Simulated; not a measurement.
# SrCrF6, PBE +U with spin-orbit coupling: a self-consistent calculation at fixed positions

Program: an electronic-structure code (development build), plane waves with its own PAW datasets. The cell is a known structure type with other elements put in, at an estimated volume. It was generated, and needn't be a real material.

## Input

Lengths are in Å, energies in eV and positions fractional. Keys for the starting density, mixing and convergence are left out.

```yaml
crystal:
  lattice:
    - [3.585814, 2.070273, 2.24929]
    - [-3.585814, 2.070273, 2.24929]
    - [0.0, -4.140546, 2.24929]
  atoms:
    - { symbol: Sr, position: [0.5, 0.5, 0.5] }
    - { symbol: Cr, position: [0.0, 0.0, 0.0], spin: 3, spin_axis: [0.0, -0.87871, 0.47735] }
    - { symbol: F, position: [0.276, 0.916, 0.276] }
    - { symbol: F, position: [0.276, 0.276, 0.916] }
    - { symbol: F, position: [0.916, 0.276, 0.276] }
    - { symbol: F, position: [0.724, 0.084, 0.724] }
    - { symbol: F, position: [0.084, 0.724, 0.724] }
    - { symbol: F, position: [0.724, 0.724, 0.084] }
kpoints:
  mp_grid: { grid: [4, 4, 4], shift: [0.5, 0.5, 0.5] }
magnetization:
  noncollinear: true
  spin_orbit: true
scf:
  occupations: { method: fermi_dirac }
hamiltonian:
  pseudopotentials: { kind: paw_fr }
  xc: pbe
  hubbard:
    projectors: all-electron-ortho-atomic
    sites: [{ species: Cr, l: d, u_eff: 1.99 }]
basis:
  ecutwfc: 420
```

## Result

- Free energy: -11778.8963 eV per cell, -1472.3620 eV per atom (its zero depends on the PAW datasets)
- Energy extrapolated to zero smearing: -11778.8906 eV per cell
- Valence electrons: 66
- k-points at the start of the run: 20
- Spin: spinor wavefunctions
- Total spin moment of the cell: about (0.0, 0.3, 2.0) μB

Electrons near each atom are the smooth valence density's integral over a sphere (radii in Å: Sr 1.40, Cr 1.40, F 0.96). The spheres may overlap, only waves up to 11 Å⁻¹ are summed, and the values aren't ionic charges. The spin moments are the program's own, under a smooth weight round each atom that overlaps its neighbours', so an atom can show some of a neighbour's spin and they needn't add up to the total.

| Atom | Electrons | Spin moment (x, y, z), μB |
|---|---|---|
| Sr 1 | 7.93 | 0.00, 0.00, 0.00 |
| Cr 2 | 15.28 | 0.00, 0.31, 1.75 |
| F 3 | 6.73 | 0.00, 0.02, 0.14 |
| F 4 | 6.74 | 0.00, 0.03, 0.16 |
| F 5 | 6.73 | 0.00, 0.02, 0.14 |
| F 6 | 6.73 | 0.00, 0.02, 0.14 |
| F 7 | 6.73 | 0.00, 0.02, 0.14 |
| F 8 | 6.74 | 0.00, 0.03, 0.16 |

Eigenvalues of the Hubbard occupation matrices (spin and orbital together):

- Cr 2 3d: 0.16 0.16 0.20 0.29 0.29 0.30 0.34 0.35 0.96 0.98

Long-wave Fourier components of the smooth valence density, as its integral over the cell times exp(-iG·r), in electrons:

| h k l | d, Å | Re | Im |
|---|---|---|---|
| 0 0 1 | 4.570 | 11.4 | 0.00 |
| 0 1 0 | 4.570 | 11.3 | 0.00 |
| 1 0 0 | 4.570 | 11.3 | 0.00 |
| 0 1 -1 | 3.586 | 12.3 | 0.00 |
| 1 0 -1 | 3.586 | 12.3 | 0.00 |
| 1 -1 0 | 3.586 | 12.3 | 0.00 |
| 1 1 0 | 2.965 | 11.0 | 0.00 |
| 0 1 1 | 2.965 | 11.0 | 0.00 |
| 1 0 1 | 2.965 | 11.0 | 0.00 |
| 1 1 -1 | 2.821 | 15.7 | 0.00 |
| 1 -1 1 | 2.821 | 15.8 | 0.00 |
| 1 -1 -1 | 2.821 | 15.8 | 0.00 |
| 0 0 2 | 2.285 | -2.12 | 0.00 |
| 0 2 0 | 2.285 | -2.22 | 0.00 |

This state isn't known to be the ground state.
